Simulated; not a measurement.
# Cu4Te6Hf2, PBE: a self-consistent calculation at fixed positions

Program: an electronic-structure code (development build), plane waves with its own PAW datasets. The cell is disordered. It was generated, and needn't be a real material.

## Input

Lengths are in Å, energies in eV and positions fractional. Keys for the starting density, mixing and convergence are left out.

```yaml
crystal:
  lattice:
    - [7.955936, -0.887922, -2.281283]
    - [-0.336507, 5.905058, 0.6102]
    - [-0.812936, 0.354054, 7.026359]
  atoms:
    - { symbol: Cu, position: [0.857179, 0.285786, 0.277356] }
    - { symbol: Cu, position: [0.773246, 0.480294, 0.835402] }
    - { symbol: Te, position: [0.215712, 0.998722, 0.3825] }
    - { symbol: Te, position: [0.538841, 0.491363, 0.041765] }
    - { symbol: Te, position: [0.294497, 0.102744, 0.805541] }
    - { symbol: Te, position: [0.553422, 0.295034, 0.452362] }
    - { symbol: Cu, position: [0.503958, 0.765892, 0.655387] }
    - { symbol: Cu, position: [0.494162, 0.872975, 0.241163] }
    - { symbol: Te, position: [0.848143, 0.840201, 0.151614] }
    - { symbol: Te, position: [0.989048, 0.614945, 0.584544] }
    - { symbol: Hf, position: [0.88349, 0.035099, 0.721073] }
    - { symbol: Hf, position: [0.167428, 0.445553, 0.067275] }
kpoints:
  mp_grid: { grid: [3, 3, 3], shift: [0.0, 0.0, 0.0] }
magnetization:
  spin_polarized: false
scf:
  occupations: { method: fermi_dirac }
  lower_state_search: "off"
hamiltonian:
  pseudopotentials: { kind: paw }
  xc: pbe
basis:
  ecutwfc: 420
```

## Result

- Free energy: -99817.7445 eV per cell, -8318.1454 eV per atom (its zero depends on the PAW datasets)
- Energy extrapolated to zero smearing: -99817.5914 eV per cell
- Valence electrons: 224
- k-points at the start of the run: 14
- Spin: not polarised

Electrons near each atom are the smooth valence density's integral over a sphere (radii in Å: Cu 1.40, Te 1.40, Hf 1.40). The spheres may overlap, only waves up to 11 Å⁻¹ are summed, and the values aren't ionic charges.

| Atom | Electrons |
|---|---|
| Cu 1 | 18.17 |
| Cu 2 | 18.22 |
| Te 3 | 14.05 |
| Te 4 | 14.08 |
| Te 5 | 14.01 |
| Te 6 | 14.04 |
| Cu 7 | 18.12 |
| Cu 8 | 18.08 |
| Te 9 | 14.05 |
| Te 10 | 14.04 |
| Hf 11 | 23.59 |
| Hf 12 | 23.57 |

Long-wave Fourier components of the smooth valence density, as its integral over the cell times exp(-iG·r), in electrons:

| h k l | d, Å | Re | Im |
|---|---|---|---|
| 1 0 0 | 7.601 | 1.74 | 20.1 |
| 0 0 1 | 6.502 | 4.83 | -0.06 |
| 1 0 -1 | 6.195 | 16.1 | -13.6 |
| 0 1 0 | 5.814 | -2.33 | -3.34 |
| 1 -1 0 | 4.964 | -2.18 | 8.31 |
| 1 -1 -1 | 4.748 | 8.88 | -2.36 |
| 0 1 1 | 4.552 | -39.2 | -2.93 |
| 1 1 0 | 4.335 | -3.18 | -27.5 |
| 1 0 1 | 4.230 | -6.11 | 3.19 |
| 0 1 -1 | 4.144 | -24.6 | -7.95 |
| 2 0 -1 | 3.982 | -13.9 | -2.16 |
| 1 1 -1 | 3.865 | -18.0 | 1.25 |
| 2 0 0 | 3.800 | 11.5 | 24.3 |
| 2 -1 -1 | 3.650 | 23.6 | 29.2 |

This state isn't known to be the ground state.
